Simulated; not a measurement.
# BaV2Cu2O8, PBE +U: a self-consistent calculation at fixed positions

Program: an electronic-structure code (development build), plane waves with its own PAW datasets. The cell is a known structure type with other elements put in, at an estimated volume. It was generated, and needn't be a real material.

## Input

Lengths are in Å, energies in eV and positions fractional. Keys for the starting density, mixing and convergence are left out.

```yaml
crystal:
  lattice:
    - [2.57098503, 4.45307287, 0.0]
    - [-2.57098503, 4.45307287, 0.0]
    - [0.0, -2.96871558, 7.59769221]
  atoms:
    - { symbol: Ba, position: [0.0, 0.0, 0.0] }
    - { symbol: V, position: [0.42458, 0.42458, 0.27374], spin: 2.0 }
    - { symbol: V, position: [0.57542, 0.57542, 0.72626], spin: -2.0 }
    - { symbol: Cu, position: [0.16972, 0.16972, 0.50916], spin: 1.0 }
    - { symbol: Cu, position: [0.83028, 0.83028, 0.49084], spin: -1.0 }
    - { symbol: O, position: [0.3507, 0.3507, 0.0521] }
    - { symbol: O, position: [0.6493, 0.6493, 0.9479] }
    - { symbol: O, position: [0.8775, 0.5655, 0.6585] }
    - { symbol: O, position: [0.2155, 0.8775, 0.6585] }
    - { symbol: O, position: [0.5655, 0.2155, 0.6585] }
    - { symbol: O, position: [0.1225, 0.4345, 0.3415] }
    - { symbol: O, position: [0.7845, 0.1225, 0.3415] }
    - { symbol: O, position: [0.4345, 0.7845, 0.3415] }
kpoints:
  mp_grid: { grid: [4, 4, 3], shift: [0.0, 0.0, 0.0] }
magnetization:
  spin_polarized: true
scf:
  occupations: { method: fermi_dirac }
hamiltonian:
  pseudopotentials: { kind: paw }
  xc: pbe
  hubbard:
    projectors: all-electron-ortho-atomic
    sites:
      - { species: Cu, l: d, u_eff: 4.22 }
      - { species: V, l: d, u_eff: 6.08 }
total_charge: 1
basis:
  ecutwfc: 420
```

## Result

- Free energy: -29561.8018 eV per cell, -2273.9848 eV per atom (its zero depends on the PAW datasets)
- Energy extrapolated to zero smearing: -29561.7459 eV per cell
- Valence electrons: 121
- k-points at the start of the run: 26
- Spin: collinear
- Total spin moment of the cell: about 0.5 μB

Electrons near each atom are the smooth valence density's integral over a sphere (radii in Å: Ba 1.40, V 1.40, Cu 1.40, O 0.95). The spheres may overlap, only waves up to 11 Å⁻¹ are summed, and the values aren't ionic charges. The spin moments are the program's own, from other spheres that don't overlap.

| Atom | Electrons | Spin moment, μB |
|---|---|---|
| Ba 1 | 7.26 | 0.00 |
| V 2 | 14.12 | -0.03 |
| V 3 | 14.12 | -0.03 |
| Cu 4 | 18.48 | 0.75 |
| Cu 5 | 18.49 | -0.64 |
| O 6 | 5.64 | 0.02 |
| O 7 | 5.64 | 0.01 |
| O 8 | 5.65 | 0.08 |
| O 9 | 5.65 | 0.02 |
| O 10 | 5.65 | 0.09 |
| O 11 | 5.65 | 0.09 |
| O 12 | 5.65 | 0.10 |
| O 13 | 5.65 | 0.04 |

Long-wave Fourier components of the smooth valence density, as its integral over the cell times exp(-iG·r), in electrons:

| h k l | d, Å | Re | Im |
|---|---|---|---|
| 0 0 1 | 7.598 | -39.0 | 0.00 |
| 0 1 0 | 4.370 | -2.37 | 0.00 |
| 1 0 0 | 4.370 | -2.35 | 0.02 |
| 1 1 -1 | 4.370 | -2.36 | -0.01 |
| 1 1 0 | 4.148 | -2.68 | 0.02 |
| 0 1 -1 | 4.148 | -2.66 | 0.00 |
| 1 0 -1 | 4.148 | -2.67 | -0.01 |
| 0 0 2 | 3.799 | 13.9 | 0.00 |
| 1 1 -2 | 3.509 | -23.6 | 0.00 |
| 0 1 1 | 3.509 | -23.6 | -0.01 |
| 1 0 1 | 3.509 | -23.6 | -0.02 |
| 1 1 1 | 3.186 | 32.1 | -0.02 |
| 0 1 -2 | 3.186 | 32.1 | 0.02 |
| 1 0 -2 | 3.186 | 32.1 | 0.00 |

This state isn't known to be the ground state.
